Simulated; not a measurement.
# Sn2Tl3Zr2S8, r2SCAN: a self-consistent calculation at fixed positions

Program: an electronic-structure code (development build), plane waves with its own PAW datasets. The cell is a crystal's, with a point defect. It was generated, and needn't be a real material.

## Input

Lengths are in Å, energies in eV and positions fractional. Keys for the starting density, mixing and convergence are left out.

```yaml
crystal:
  lattice:
    - [0.048636, 8.204101, 0.052243]
    - [7.65461, -4.056296, -0.127209]
    - [2.277948, -0.027502, -6.544966]
  atoms:
    - { symbol: Sn, position: [0.64888, 0.991341, 0.764396] }
    - { symbol: Sn, position: [0.367593, 0.98762, 0.258863] }
    - { symbol: Tl, position: [0.118564, 0.484408, 0.748542] }
    - { symbol: Tl, position: [0.339686, 0.484058, 0.228931] }
    - { symbol: Tl, position: [0.845164, 0.489238, 0.271723] }
    - { symbol: Zr, position: [0.112622, 0.013046, 0.755274] }
    - { symbol: Zr, position: [0.887938, 0.010967, 0.23103] }
    - { symbol: S, position: [0.180942, 0.16668, 0.994808] }
    - { symbol: S, position: [0.013608, 0.788057, 0.513633] }
    - { symbol: S, position: [0.795817, 0.799764, 0.993598] }
    - { symbol: S, position: [0.015346, 0.219553, 0.495838] }
    - { symbol: S, position: [0.445122, 0.211841, 0.545246] }
    - { symbol: S, position: [0.213469, 0.774367, 0.963744] }
    - { symbol: S, position: [0.55359, 0.768453, 0.462892] }
    - { symbol: S, position: [0.759204, 0.215792, 0.063857] }
kpoints:
  mp_grid: { grid: [3, 3, 3], shift: [0.0, 0.5, 0.5] }
magnetization:
  spin_polarized: false
scf:
  occupations: { method: cold, width: 0.0777 }
  lower_state_search: "off"
hamiltonian:
  pseudopotentials: { kind: paw }
  xc: r2scan
basis:
  ecutwfc: 500
```

## Result

- Free energy: -62102.5817 eV per cell, -4140.1721 eV per atom (its zero depends on the PAW datasets)
- Energy extrapolated to zero smearing: -62102.5827 eV per cell
- Valence electrons: 139
- k-points at the start of the run: 14
- Spin: not polarised

Electrons near each atom are the smooth valence density's integral over a sphere (radii in Å: Sn 1.40, Tl 1.40, Zr 1.40, S 1.32). The spheres may overlap, only waves up to 11 Å⁻¹ are summed, and the values aren't ionic charges.

| Atom | Electrons |
|---|---|
| Sn 1 | 11.94 |
| Sn 2 | 11.89 |
| Tl 3 | 11.17 |
| Tl 4 | 11.18 |
| Tl 5 | 11.16 |
| Zr 6 | 10.01 |
| Zr 7 | 9.87 |
| S 8 | 5.54 |
| S 9 | 5.23 |
| S 10 | 5.38 |
| S 11 | 5.38 |
| S 12 | 5.22 |
| S 13 | 5.24 |
| S 14 | 5.17 |
| S 15 | 5.31 |

Long-wave Fourier components of the smooth valence density, as its integral over the cell times exp(-iG·r), in electrons:

| h k l | d, Å | Re | Im |
|---|---|---|---|
| 0 1 0 | 7.218 | 21.3 | -2.27 |
| 1 0 0 | 7.180 | 14.2 | -7.72 |
| 1 -1 0 | 7.085 | -3.25 | 10.2 |
| 0 0 1 | 6.514 | 1.49 | -10.7 |
| 0 1 1 | 5.950 | 2.52 | 11.2 |
| 1 -1 -1 | 5.289 | 9.32 | 6.13 |
| 1 0 1 | 5.257 | 7.98 | 8.93 |
| 1 0 -1 | 4.484 | -1.18 | -7.39 |
| 1 -1 1 | 4.418 | -8.79 | 0.55 |
| 1 1 0 | 4.179 | -8.42 | 4.10 |
| 0 1 -1 | 4.179 | 4.35 | -8.58 |
| 1 -2 0 | 4.123 | 4.44 | -4.12 |
| 2 -1 0 | 4.102 | 1.50 | -7.74 |
| 1 1 1 | 4.098 | -6.46 | -4.57 |

This state isn't known to be the ground state.
